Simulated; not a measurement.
# Sc4Pt4Sb4, r2SCAN: a self-consistent calculation at fixed positions

Program: an electronic-structure code (development build), plane waves with its own PAW datasets. The cell is a known structure type with other elements put in, at an estimated volume. It was generated, and needn't be a real material.

## Input

Lengths are in Å, energies in eV and positions fractional. Keys for the starting density, mixing and convergence are left out.

```yaml
crystal:
  lattice:
    - [7.045909, 0.0, 0.0]
    - [0.0, 4.500501, 0.0]
    - [0.0, 0.0, 7.796845]
  atoms:
    - { symbol: Sc, position: [0.975, 0.25, 0.697] }
    - { symbol: Sc, position: [0.525, 0.75, 0.197] }
    - { symbol: Sc, position: [0.475, 0.25, 0.803] }
    - { symbol: Sc, position: [0.025, 0.75, 0.303] }
    - { symbol: Pt, position: [0.215, 0.25, 0.107] }
    - { symbol: Pt, position: [0.285, 0.75, 0.607] }
    - { symbol: Pt, position: [0.715, 0.25, 0.393] }
    - { symbol: Pt, position: [0.785, 0.75, 0.893] }
    - { symbol: Sb, position: [0.327, 0.25, 0.415] }
    - { symbol: Sb, position: [0.173, 0.75, 0.915] }
    - { symbol: Sb, position: [0.827, 0.25, 0.085] }
    - { symbol: Sb, position: [0.673, 0.75, 0.585] }
kpoints:
  mp_grid: { grid: [3, 4, 3], shift: [0.0, 0.0, 0.0] }
magnetization:
  spin_polarized: false
scf:
  occupations: { method: fermi_dirac }
  lower_state_search: "off"
hamiltonian:
  pseudopotentials: { kind: paw }
  xc: r2scan
basis:
  ecutwfc: 500
```

## Result

- Free energy: -84717.3991 eV per cell, -7059.7833 eV per atom (its zero depends on the PAW datasets)
- Energy extrapolated to zero smearing: -84717.2923 eV per cell
- Valence electrons: 176
- k-points at the start of the run: 12
- Spin: not polarised

Electrons near each atom are the smooth valence density's integral over a sphere (radii in Å: Sc 1.40, Pt 1.40, Sb 1.40). The spheres may overlap, only waves up to 11 Å⁻¹ are summed, and the values aren't ionic charges.

| Atom | Electrons |
|---|---|
| Sc 1 | 9.36 |
| Sc 2 | 9.36 |
| Sc 3 | 9.36 |
| Sc 4 | 9.36 |
| Pt 5 | 17.19 |
| Pt 6 | 17.19 |
| Pt 7 | 17.19 |
| Pt 8 | 17.19 |
| Sb 9 | 13.34 |
| Sb 10 | 13.34 |
| Sb 11 | 13.34 |
| Sb 12 | 13.34 |

Long-wave Fourier components of the smooth valence density, as the integral over the cell of the density times exp(-iG·r), in electrons:

| h k l | d, Å | Re | Im |
|---|---|---|---|
| 1 0 1 | 5.228 | 18.5 | 0.00 |
| 1 0 -1 | 5.228 | 18.5 | 0.00 |
| 0 0 2 | 3.898 | 8.65 | 0.00 |
| 0 1 1 | 3.898 | -26.3 | 0.00 |
| 0 1 -1 | 3.898 | 26.3 | 0.00 |
| 2 0 0 | 3.523 | -40.8 | 0.00 |
| 1 0 2 | 3.411 | -13.2 | 0.00 |
| 1 0 -2 | 3.411 | 13.2 | 0.00 |
| 1 1 1 | 3.411 | -8.71 | 0.00 |
| 1 1 -1 | 3.411 | -8.71 | 0.00 |
| 1 -1 1 | 3.411 | 8.71 | 0.00 |
| 1 -1 -1 | 3.411 | 8.71 | 0.00 |
| 2 0 1 | 3.210 | -4.40 | 0.00 |
| 2 0 -1 | 3.210 | 4.40 | 0.00 |

This state isn't known to be the ground state.
